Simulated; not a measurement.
# Ni2Y2Al4, PBE: a self-consistent calculation at fixed positions

Program: an electronic-structure code (development build), plane waves with its own PAW datasets. The cell is a known structure type with other elements put in, at an estimated volume. It was generated, and needn't be a real material.

## Input

Lengths are in Å, energies in eV and positions fractional. Keys for the starting density, mixing and convergence are left out.

```yaml
crystal:
  lattice:
    - [3.87392, 0.0, 0.0]
    - [1.93696, -4.677217, 0.0]
    - [0.0, 0.0, -6.55349]
  atoms:
    - { symbol: Ni, position: [0.78756, 0.42488, 0.75] }
    - { symbol: Ni, position: [0.21244, 0.57512, 0.25] }
    - { symbol: "Y", position: [0.06858, 0.86284, 0.75] }
    - { symbol: "Y", position: [0.93142, 0.13716, 0.25] }
    - { symbol: Al, position: [0.35706, 0.28588, 0.95022] }
    - { symbol: Al, position: [0.64294, 0.71412, 0.45022] }
    - { symbol: Al, position: [0.64294, 0.71412, 0.04978] }
    - { symbol: Al, position: [0.35706, 0.28588, 0.54978] }
kpoints:
  mp_grid: { grid: [5, 4, 3], shift: [0.5, 0.0, 0.5] }
magnetization:
  spin_polarized: false
scf:
  occupations: { method: fermi_dirac }
  lower_state_search: "off"
hamiltonian:
  pseudopotentials: { kind: paw }
  xc: pbe
basis:
  ecutwfc: 420
```

## Result

- Free energy: -21530.4137 eV per cell, -2691.3017 eV per atom (its zero depends on the PAW datasets)
- Energy extrapolated to zero smearing: -21530.3419 eV per cell
- Valence electrons: 70
- k-points at the start of the run: 22
- Spin: not polarised

Electrons near each atom are the smooth valence density's integral over a sphere (radii in Å: Ni 1.38, Y 1.40, Al 1.40). The spheres may overlap, only waves up to 11 Å⁻¹ are summed, and the values aren't ionic charges.

| Atom | Electrons |
|---|---|
| Ni 1 | 18.20 |
| Ni 2 | 18.20 |
| Y 3 | 9.21 |
| Y 4 | 9.21 |
| Al 5 | 2.57 |
| Al 6 | 2.57 |
| Al 7 | 2.57 |
| Al 8 | 2.57 |

Long-wave Fourier components of the smooth valence density, as its integral over the cell times exp(-iG·r), in electrons:

| h k l | d, Å | Re | Im |
|---|---|---|---|
| 0 1 0 | 4.677 | -19.6 | 0.00 |
| 0 1 1 | 3.807 | 4.78 | 0.00 |
| 0 1 -1 | 3.807 | -4.78 | 0.00 |
| 1 0 0 | 3.579 | 16.0 | 0.00 |
| 1 1 0 | 3.579 | 16.0 | 0.00 |
| 0 0 2 | 3.277 | -37.7 | 0.00 |
| 1 0 1 | 3.141 | -21.9 | 0.00 |
| 1 0 -1 | 3.141 | 21.9 | 0.00 |
| 1 1 1 | 3.141 | 21.9 | 0.00 |
| 1 1 -1 | 3.141 | -21.9 | 0.00 |
| 0 1 2 | 2.684 | 16.7 | 0.00 |
| 0 1 -2 | 2.684 | 16.7 | 0.00 |
| 1 2 0 | 2.429 | -13.0 | 0.00 |
| 1 -1 0 | 2.429 | -13.0 | 0.00 |

This state isn't known to be the ground state.
